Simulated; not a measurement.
# S8Sc6, a composed functional: a self-consistent calculation at fixed positions

Program: an electronic-structure code (development build), plane waves with its own PAW datasets. The cell is a known structure type with other elements put in, at an estimated volume. It was generated, and needn't be a real material.

## Input

Lengths are in Å, energies in eV and positions fractional. Keys for the starting density, mixing and convergence are left out.

```yaml
crystal:
  lattice:
    - [-4.16119, 4.16119, 4.16119]
    - [4.16119, -4.16119, 4.16119]
    - [4.16119, 4.16119, -4.16119]
  atoms:
    - { symbol: S, position: [0.166, 0.166, 0.166] }
    - { symbol: S, position: [0.834, 0.5, 0.0] }
    - { symbol: S, position: [0.5, 0.0, 0.334] }
    - { symbol: S, position: [0.0, 0.834, 0.5] }
    - { symbol: S, position: [0.334, 0.5, 0.0] }
    - { symbol: S, position: [0.666, 0.666, 0.666] }
    - { symbol: S, position: [0.0, 0.334, 0.5] }
    - { symbol: S, position: [0.5, 0.0, 0.834] }
    - { symbol: Sc, position: [0.25, 0.625, 0.375] }
    - { symbol: Sc, position: [0.375, 0.25, 0.625] }
    - { symbol: Sc, position: [0.75, 0.875, 0.125] }
    - { symbol: Sc, position: [0.125, 0.75, 0.875] }
    - { symbol: Sc, position: [0.625, 0.375, 0.25] }
    - { symbol: Sc, position: [0.875, 0.125, 0.75] }
kpoints:
  mp_grid: { grid: [3, 3, 3], shift: [0.0, 0.0, 0.0] }
magnetization:
  spin_polarized: false
scf:
  occupations: { method: fermi_dirac }
  lower_state_search: "off"
hamiltonian:
  pseudopotentials: { kind: paw }
  xc:
    exchange: { pbe: { weight: 1.0, kappa: 0.915, mu: 0.2013 } }
    correlation: { pbe: { weight: 1.0, beta: 0.0807 } }
basis:
  ecutwfc: 420
```

## Result

- Free energy: -19982.7010 eV per cell, -1427.3358 eV per atom (its zero depends on the PAW datasets)
- Energy extrapolated to zero smearing: -19982.5061 eV per cell
- Valence electrons: 114
- k-points at the start of the run: 4
- Spin: not polarised

Electrons near each atom are the smooth valence density's integral over a sphere (radii in Å: S 1.32, Sc 1.40). The spheres may overlap, only waves up to 11 Å⁻¹ are summed, and the values aren't ionic charges.

| Atom | Electrons |
|---|---|
| S 1 | 5.29 |
| S 2 | 5.29 |
| S 3 | 5.29 |
| S 4 | 5.29 |
| S 5 | 5.29 |
| S 6 | 5.29 |
| S 7 | 5.29 |
| S 8 | 5.29 |
| Sc 9 | 9.27 |
| Sc 10 | 9.27 |
| Sc 11 | 9.27 |
| Sc 12 | 9.27 |
| Sc 13 | 9.27 |
| Sc 14 | 9.27 |

Long-wave Fourier components of the smooth valence density, as its integral over the cell times exp(-iG·r), in electrons:

| h k l | d, Å | Re | Im |
|---|---|---|---|
| 0 2 -1 | 3.398 | -4.22 | 13.8 |
| 1 1 0 | 3.398 | 4.22 | 13.8 |
| 1 1 -2 | 3.398 | -4.22 | -13.8 |
| 2 0 -1 | 3.398 | 4.22 | -13.8 |
| 0 1 1 | 3.398 | 4.22 | 13.8 |
| 0 1 -2 | 3.398 | 4.22 | 13.8 |
| 1 0 1 | 3.398 | 4.22 | 13.8 |
| 1 0 -2 | 3.398 | -4.22 | -13.8 |
| 1 -2 0 | 3.398 | 4.22 | 13.8 |
| 1 -2 1 | 3.398 | -4.22 | -13.8 |
| 2 -1 0 | 3.398 | -4.22 | 13.8 |
| 2 -1 -1 | 3.398 | -4.22 | 13.8 |
| 0 0 2 | 2.942 | -7.10 | 0.00 |
| 0 2 0 | 2.942 | -7.10 | 0.00 |

This state isn't known to be the ground state.
